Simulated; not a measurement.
# Y2In2O8, PBEsol +U: a self-consistent calculation at fixed positions

Program: an electronic-structure code (development build), plane waves with its own PAW datasets. The cell is a known structure type with other elements put in, at an estimated volume. It was generated, and needn't be a real material.

## Input

Lengths are in Å, energies in eV and positions fractional. Keys for the starting density, mixing and convergence are left out.

```yaml
crystal:
  lattice:
    - [-3.603017, 3.603017, 3.262257]
    - [3.603017, -3.603017, 3.262257]
    - [3.603017, 3.603017, -3.262257]
  atoms:
    - { symbol: "Y", position: [0.875, 0.125, 0.75] }
    - { symbol: "Y", position: [0.125, 0.875, 0.25] }
    - { symbol: In, position: [0.625, 0.375, 0.25] }
    - { symbol: In, position: [0.375, 0.625, 0.75] }
    - { symbol: O, position: [0.2611, 0.1951, 0.066] }
    - { symbol: O, position: [0.1951, 0.6291, 0.934] }
    - { symbol: O, position: [0.6291, 0.1951, 0.434] }
    - { symbol: O, position: [0.1951, 0.2611, 0.566] }
    - { symbol: O, position: [0.7389, 0.8049, 0.934] }
    - { symbol: O, position: [0.8049, 0.7389, 0.434] }
    - { symbol: O, position: [0.3709, 0.8049, 0.566] }
    - { symbol: O, position: [0.8049, 0.3709, 0.066] }
kpoints:
  mp_grid: { grid: [4, 4, 4], shift: [0.5, 0.5, 0.5] }
magnetization:
  spin_polarized: false
scf:
  occupations: { method: fermi_dirac }
  lower_state_search: "off"
hamiltonian:
  pseudopotentials: { kind: paw }
  xc: pbesol
  hubbard:
    projectors: all-electron-ortho-atomic
    sites: [{ species: "Y", l: d, u_eff: 1.75 }]
basis:
  ecutwfc: 420
```

## Result

- Free energy: -23117.8819 eV per cell, -1926.4902 eV per atom (its zero depends on the PAW datasets)
- Energy extrapolated to zero smearing: -23117.6481 eV per cell
- Valence electrons: 96
- k-points at the start of the run: 11
- Spin: not polarised

Electrons near each atom are the smooth valence density's integral over a sphere (radii in Å: Y 1.40, In 1.40, O 0.95). The spheres may overlap, only waves up to 11 Å⁻¹ are summed, and the values aren't ionic charges.

| Atom | Electrons |
|---|---|
| Y 1 | 8.82 |
| Y 2 | 8.82 |
| In 3 | 13.74 |
| In 4 | 13.74 |
| O 5 | 5.71 |
| O 6 | 5.71 |
| O 7 | 5.71 |
| O 8 | 5.71 |
| O 9 | 5.71 |
| O 10 | 5.71 |
| O 11 | 5.71 |
| O 12 | 5.71 |

Eigenvalues of the Hubbard occupation matrices (for one spin):

- Y 1 4d: 0.10 0.13 0.13 0.15 0.20
- Y 2 4d: 0.10 0.13 0.13 0.15 0.20

Long-wave Fourier components of the smooth valence density, as its integral over the cell times exp(-iG·r), in electrons:

| h k l | d, Å | Re | Im |
|---|---|---|---|
| 0 1 0 | 4.837 | -4.12 | 0.00 |
| 0 1 -1 | 4.837 | 4.12 | 0.00 |
| 1 0 0 | 4.837 | -4.12 | 0.00 |
| 1 0 -1 | 4.837 | -4.12 | 0.00 |
| 1 -1 -1 | 3.603 | 35.9 | 0.00 |
| 1 -1 1 | 3.603 | -35.9 | 0.00 |
| 2 -1 -1 | 2.889 | -13.8 | 0.00 |
| 0 1 1 | 2.889 | -13.8 | 0.00 |
| 0 1 -2 | 2.889 | 13.8 | 0.00 |
| 1 0 1 | 2.889 | 13.8 | 0.00 |
| 1 0 -2 | 2.889 | 13.8 | 0.00 |
| 1 -2 0 | 2.889 | 13.8 | 0.00 |
| 1 -2 1 | 2.889 | 13.8 | 0.00 |
| 2 -1 0 | 2.889 | 13.8 | 0.00 |

This state isn't known to be the ground state.
